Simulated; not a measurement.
# PbSnLa3, r2SCAN: a self-consistent calculation at fixed positions

Program: an electronic-structure code (development build), plane waves with its own PAW datasets. The cell is a known structure type with other elements put in, at an estimated volume. It was generated, and needn't be a real material.

## Input

Lengths are in Å, energies in eV and positions fractional. Keys for the starting density, mixing and convergence are left out.

```yaml
crystal:
  lattice:
    - [5.49895, 0.0, 0.0]
    - [0.0, 5.49895, 0.0]
    - [0.0, 0.0, 5.49895]
  atoms:
    - { symbol: Pb, position: [0.0, 0.0, 0.0] }
    - { symbol: Sn, position: [0.5, 0.5, 0.5] }
    - { symbol: La, position: [0.0, 0.5, 0.5] }
    - { symbol: La, position: [0.5, 0.0, 0.5] }
    - { symbol: La, position: [0.5, 0.5, 0.0] }
kpoints:
  mp_grid: { grid: [4, 4, 4], shift: [0.5, 0.5, 0.5] }
magnetization:
  spin_polarized: false
scf:
  occupations: { method: cold, width: 0.0165 }
  lower_state_search: "off"
hamiltonian:
  pseudopotentials: { kind: paw }
  xc: r2scan
basis:
  ecutwfc: 500
```

## Result

- Free energy: -36752.8490 eV per cell, -7350.5698 eV per atom (its zero depends on the PAW datasets)
- Energy extrapolated to zero smearing: -36752.8485 eV per cell
- Valence electrons: 61
- k-points at the start of the run: 4
- Spin: not polarised

Electrons near each atom are the smooth valence density's integral over a sphere (radii in Å: Pb 1.40, Sn 1.40, La 1.40). The spheres may overlap, only waves up to 11 Å⁻¹ are summed, and the values aren't ionic charges.

| Atom | Electrons |
|---|---|
| Pb 1 | 12.01 |
| Sn 2 | 13.10 |
| La 3 | 8.35 |
| La 4 | 8.35 |
| La 5 | 8.35 |

Long-wave Fourier components of the smooth valence density, as its integral over the cell times exp(-iG·r), in electrons:

| h k l | d, Å | Re | Im |
|---|---|---|---|
| 0 0 1 | 5.499 | -8.15 | 0.00 |
| 0 1 0 | 5.499 | -8.15 | 0.00 |
| 1 0 0 | 5.499 | -8.15 | 0.00 |
| 0 1 1 | 3.888 | 13.9 | 0.00 |
| 0 1 -1 | 3.888 | 13.9 | 0.00 |
| 1 0 1 | 3.888 | 13.9 | 0.00 |
| 1 0 -1 | 3.888 | 13.9 | 0.00 |
| 1 1 0 | 3.888 | 13.9 | 0.00 |
| 1 -1 0 | 3.888 | 13.9 | 0.00 |
| 1 1 1 | 3.175 | 12.4 | 0.00 |
| 1 1 -1 | 3.175 | 12.4 | 0.00 |
| 1 -1 1 | 3.175 | 12.4 | 0.00 |
| 1 -1 -1 | 3.175 | 12.4 | 0.00 |
| 0 0 2 | 2.749 | 24.3 | 0.00 |

This state isn't known to be the ground state.
